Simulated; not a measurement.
# CuV2Se4, r2SCAN: a self-consistent calculation at fixed positions

Program: an electronic-structure code (development build), plane waves with its own PAW datasets. The cell is a known structure type with other elements put in, at an estimated volume. It was generated, and needn't be a real material.

## Input

Lengths are in Å, energies in eV and positions fractional. Keys for the starting density, mixing and convergence are left out.

```yaml
crystal:
  lattice:
    - [0.0, 3.504906, 0.0]
    - [6.597321, -1.752453, 0.0]
    - [2.824004, 0.0, -5.590575]
  atoms:
    - { symbol: Cu, position: [0.0, 0.0, 0.0] }
    - { symbol: V, position: [0.7408, 0.4816, 0.3049] }
    - { symbol: V, position: [0.2592, 0.5184, 0.6951] }
    - { symbol: Se, position: [0.6375, 0.275, 0.027] }
    - { symbol: Se, position: [0.3625, 0.725, 0.973] }
    - { symbol: Se, position: [0.1108, 0.2216, 0.5512] }
    - { symbol: Se, position: [0.8892, 0.7784, 0.4488] }
kpoints:
  mp_grid: { grid: [5, 3, 3], shift: [0.0, 0.0, 0.0] }
magnetization:
  spin_polarized: false
scf:
  occupations: { method: cold, width: 0.0649 }
  lower_state_search: "off"
hamiltonian:
  pseudopotentials: { kind: paw }
  xc: r2scan
basis:
  ecutwfc: 500
```

## Result

- Free energy: -34382.3067 eV per cell, -4911.7581 eV per atom (its zero depends on the PAW datasets)
- Energy extrapolated to zero smearing: -34382.3071 eV per cell
- Valence electrons: 109
- k-points at the start of the run: 23
- Spin: not polarised

Electrons near each atom are the smooth valence density's integral over a sphere (radii in Å: Cu 1.40, V 1.40, Se 1.40). The spheres may overlap, only waves up to 11 Å⁻¹ are summed, and the values aren't ionic charges.

| Atom | Electrons |
|---|---|
| Cu 1 | 18.53 |
| V 2 | 12.18 |
| V 3 | 12.18 |
| Se 4 | 15.14 |
| Se 5 | 15.14 |
| Se 6 | 15.23 |
| Se 7 | 15.23 |

Long-wave Fourier components of the smooth valence density, as its integral over the cell times exp(-iG·r), in electrons:

| h k l | d, Å | Re | Im |
|---|---|---|---|
| 0 1 0 | 5.889 | -4.33 | 0.00 |
| 0 0 1 | 5.591 | 10.9 | 0.00 |
| 0 1 1 | 5.468 | 17.4 | 0.00 |
| 0 1 -1 | 3.367 | 12.4 | 0.00 |
| 1 0 0 | 3.359 | 16.9 | 0.00 |
| 1 -1 0 | 3.359 | 16.9 | 0.00 |
| 0 2 1 | 3.287 | 15.7 | 0.00 |
| 0 1 2 | 3.131 | 8.43 | 0.00 |
| 1 0 1 | 3.058 | 7.94 | 0.00 |
| 1 -1 -1 | 3.058 | 7.94 | 0.00 |
| 0 2 0 | 2.944 | -10.3 | 0.00 |
| 0 0 2 | 2.795 | 38.2 | 0.00 |
| 0 2 2 | 2.734 | -35.5 | 0.00 |
| 1 0 -1 | 2.729 | -34.9 | 0.00 |

This state isn't known to be the ground state.
